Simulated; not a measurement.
# GeRbSe3, a composed functional: a self-consistent calculation at fixed positions

Program: an electronic-structure code (development build), plane waves with its own PAW datasets. The cell is a known structure type with other elements put in, then strained and with its atoms displaced. It was generated, and needn't be a real material.

## Input

Lengths are in Å, energies in eV and positions fractional. Keys for the starting density, mixing and convergence are left out.

```yaml
crystal:
  lattice:
    - [5.418015, 0.034222, -0.158918]
    - [0.034222, 5.243822, -0.014472]
    - [-0.158918, -0.014472, 5.371275]
  atoms:
    - { symbol: Ge, position: [0.988394, 0.993658, 0.000778] }
    - { symbol: Rb, position: [0.484267, 0.506463, 0.503061] }
    - { symbol: Se, position: [0.48164, 0.997292, 0.003384] }
    - { symbol: Se, position: [0.000604, 0.509546, 0.010221] }
    - { symbol: Se, position: [0.021323, 0.986847, 0.512136] }
kpoints:
  mp_grid: { grid: [4, 4, 4], shift: [0.0, 0.5, 0.0] }
magnetization:
  spin_polarized: false
scf:
  occupations: { method: fermi_dirac, width: 0.0526 }
  lower_state_search: "off"
hamiltonian:
  pseudopotentials: { kind: paw }
  xc:
    exchange: { pbe: { weight: 1.0, kappa: 1.118, mu: 0.1269 } }
    correlation: { pbe: { weight: 1.0, beta: 0.0707 } }
basis:
  ecutwfc: 420
```

## Result

- Free energy: -23722.4250 eV per cell, -4744.4850 eV per atom (its zero depends on the PAW datasets)
- Energy extrapolated to zero smearing: -23722.3979 eV per cell
- Valence electrons: 71
- k-points at the start of the run: 32
- Spin: not polarised

Electrons near each atom are the smooth valence density's integral over a sphere (radii in Å: Ge 1.40, Rb 1.40, Se 1.40). The spheres may overlap, only waves up to 11 Å⁻¹ are summed, and the values aren't ionic charges.

| Atom | Electrons |
|---|---|
| Ge 1 | 12.68 |
| Rb 2 | 7.46 |
| Se 3 | 14.79 |
| Se 4 | 14.86 |
| Se 5 | 14.79 |

Long-wave Fourier components of the smooth valence density, as its integral over the cell times exp(-iG·r), in electrons:

| h k l | d, Å | Re | Im |
|---|---|---|---|
| 1 0 0 | 5.411 | 19.2 | -3.34 |
| 0 0 1 | 5.364 | 19.3 | -0.06 |
| 0 1 0 | 5.244 | 19.1 | 2.97 |
| 1 0 -1 | 3.927 | 3.78 | 1.26 |
| 1 1 0 | 3.789 | 3.65 | 0.05 |
| 0 1 -1 | 3.759 | 3.72 | -1.17 |
| 1 -1 0 | 3.742 | 3.30 | -3.44 |
| 0 1 1 | 3.740 | 3.64 | 1.46 |
| 1 0 1 | 3.702 | 3.77 | 1.72 |
| 1 1 -1 | 3.162 | -28.1 | -1.18 |
| 1 -1 -1 | 3.124 | -27.6 | -1.44 |
| 1 1 1 | 3.032 | -27.1 | 2.46 |
| 1 -1 1 | 3.017 | -26.7 | 2.16 |
| 2 0 0 | 2.705 | 42.0 | 1.61 |

This state isn't known to be the ground state.
